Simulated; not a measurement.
# AuCl2, r2SCAN: a self-consistent calculation at fixed positions

Program: an electronic-structure code (development build), plane waves with its own PAW datasets. The cell is a known structure type with other elements put in, then strained and with its atoms displaced. It was generated, and needn't be a real material.

## Input

Lengths are in Å, energies in eV and positions fractional. Keys for the starting density, mixing and convergence are left out.

```yaml
crystal:
  lattice:
    - [3.785244, -0.000784, -0.003084]
    - [-1.893301, 3.278872, -0.001308]
    - [-1.89751, 1.088244, 5.716655]
  atoms:
    - { symbol: Au, position: [0.041208, 0.034105, 0.004149] }
    - { symbol: Cl, position: [0.218641, 0.755016, 0.731318] }
    - { symbol: Cl, position: [0.765015, 0.258151, 0.256897] }
kpoints:
  mp_grid: { grid: [6, 6, 3], shift: [0.0, 0.5, 0.5] }
magnetization:
  spin_polarized: false
scf:
  occupations: { method: fermi_dirac }
  lower_state_search: "off"
hamiltonian:
  pseudopotentials: { kind: paw }
  xc: r2scan
basis:
  ecutwfc: 500
```

## Result

- Free energy: -15330.9358 eV per cell, -5110.3119 eV per atom (its zero depends on the PAW datasets)
- Energy extrapolated to zero smearing: -15330.8575 eV per cell
- Valence electrons: 33
- k-points at the start of the run: 54
- Spin: not polarised

Electrons near each atom are the smooth valence density's integral over a sphere (radii in Å: Au 1.40, Cl 1.28). The spheres may overlap, only waves up to 11 Å⁻¹ are summed, and the values aren't ionic charges.

| Atom | Electrons |
|---|---|
| Au 1 | 17.61 |
| Cl 2 | 6.12 |
| Cl 3 | 6.15 |

Long-wave Fourier components of the smooth valence density, as its integral over the cell times exp(-iG·r), in electrons:

| h k l | d, Å | Re | Im |
|---|---|---|---|
| 0 0 1 | 5.716 | 15.4 | -0.44 |
| 0 1 0 | 3.221 | 12.0 | -2.62 |
| 1 -1 -1 | 3.221 | 11.9 | -0.25 |
| 1 0 0 | 3.218 | 13.0 | -3.09 |
| 1 0 -1 | 3.064 | 4.50 | -2.86 |
| 1 -1 0 | 3.062 | 4.86 | -1.19 |
| 0 1 1 | 3.061 | 4.47 | -2.81 |
| 0 0 2 | 2.858 | 4.88 | -1.06 |
| 0 1 -1 | 2.606 | 15.5 | -2.35 |
| 1 -1 -2 | 2.605 | 15.7 | 0.18 |
| 1 0 1 | 2.601 | 15.1 | -2.43 |
| 1 0 -2 | 2.372 | 8.98 | -1.89 |
| 1 -1 1 | 2.369 | 10.0 | -0.54 |
| 0 1 2 | 2.368 | 9.52 | -2.39 |

This state isn't known to be the ground state.
